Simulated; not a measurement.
# H8Cl2N4ZnCo, PBE: a self-consistent calculation at fixed positions

Program: an electronic-structure code (development build), plane waves with its own PAW datasets. The cell is a crystal's, with a point defect. It was generated, and needn't be a real material.

## Input

Lengths are in Å, energies in eV and positions fractional. Keys for the starting density, mixing and convergence are left out.

```yaml
crystal:
  lattice:
    - [4.632842, 4.111745, -0.013645]
    - [4.620021, -4.097193, -0.009067]
    - [1.148165, 0.00409, -4.108793]
  atoms:
    - { symbol: H, position: [0.319065, 0.004606, 0.45029] }
    - { symbol: H, position: [0.028627, 0.690619, 0.535259] }
    - { symbol: H, position: [0.677566, 0.994812, 0.545529] }
    - { symbol: H, position: [0.996695, 0.310913, 0.447975] }
    - { symbol: Cl, position: [0.276796, 0.272784, 0.010661] }
    - { symbol: Cl, position: [0.698075, 0.698589, 0.007218] }
    - { symbol: "N", position: [0.236125, 0.845929, 0.617839] }
    - { symbol: "N", position: [0.148785, 0.788398, 0.365136] }
    - { symbol: "N", position: [0.766992, 0.134204, 0.406879] }
    - { symbol: "N", position: [0.849836, 0.21472, 0.620546] }
    - { symbol: H, position: [0.389276, 0.725149, 0.667932] }
    - { symbol: H, position: [0.262746, 0.610104, 0.326702] }
    - { symbol: H, position: [0.610801, 0.271284, 0.33661] }
    - { symbol: H, position: [0.75028, 0.381438, 0.685939] }
    - { symbol: Zn, position: [0.00148, 0.994201, 0.975934] }
    - { symbol: Co, position: [0.047325, 0.553729, 0.826671] }
kpoints:
  mp_grid: { grid: [3, 3, 5], shift: [0.5, 0.0, 0.0] }
magnetization:
  spin_polarized: false
scf:
  occupations: { method: cold, width: 0.0657 }
  lower_state_search: "off"
hamiltonian:
  pseudopotentials: { kind: paw }
  xc: pbe
basis:
  ecutwfc: 420
```

## Result

- Free energy: -12263.3091 eV per cell, -766.4568 eV per atom (its zero depends on the PAW datasets)
- Energy extrapolated to zero smearing: -12263.3091 eV per cell
- Valence electrons: 71
- k-points at the start of the run: 23
- Spin: not polarised

Electrons near each atom are the smooth valence density's integral over a sphere (radii in Å: H 0.66, Cl 1.28, N 1.02, Zn 1.40, Co 1.39). The spheres may overlap, only waves up to 11 Å⁻¹ are summed, and the values aren't ionic charges.

| Atom | Electrons |
|---|---|
| H 1 | 0.71 |
| H 2 | 1.08 |
| H 3 | 0.86 |
| H 4 | 0.73 |
| Cl 5 | 6.26 |
| Cl 6 | 6.22 |
| N 7 | 5.32 |
| N 8 | 5.34 |
| N 9 | 5.46 |
| N 10 | 5.45 |
| H 11 | 0.73 |
| H 12 | 0.65 |
| H 13 | 0.65 |
| H 14 | 0.71 |
| Zn 15 | 11.25 |
| Co 16 | 17.05 |

Long-wave Fourier components of the smooth valence density, as its integral over the cell times exp(-iG·r), in electrons:

| h k l | d, Å | Re | Im |
|---|---|---|---|
| 1 0 0 | 6.044 | 28.7 | -5.02 |
| 0 1 0 | 6.028 | 0.38 | 5.64 |
| 1 1 0 | 4.453 | 4.61 | 7.83 |
| 0 0 1 | 4.106 | 10.1 | 13.8 |
| 1 -1 0 | 4.104 | -8.87 | -0.70 |
| 1 0 1 | 3.733 | 12.2 | 10.6 |
| 0 1 1 | 3.725 | -7.33 | -7.60 |
| 1 1 1 | 3.534 | -14.7 | -5.37 |
| 1 0 -1 | 3.137 | 5.95 | -14.6 |
| 0 1 -1 | 3.137 | -0.45 | 11.9 |
| 2 0 0 | 3.022 | 3.71 | -8.27 |
| 0 2 0 | 3.014 | 3.89 | -8.64 |
| 1 -1 1 | 2.904 | 16.8 | -12.0 |
| 1 -1 -1 | 2.901 | 17.4 | 9.30 |

This state isn't known to be the ground state.
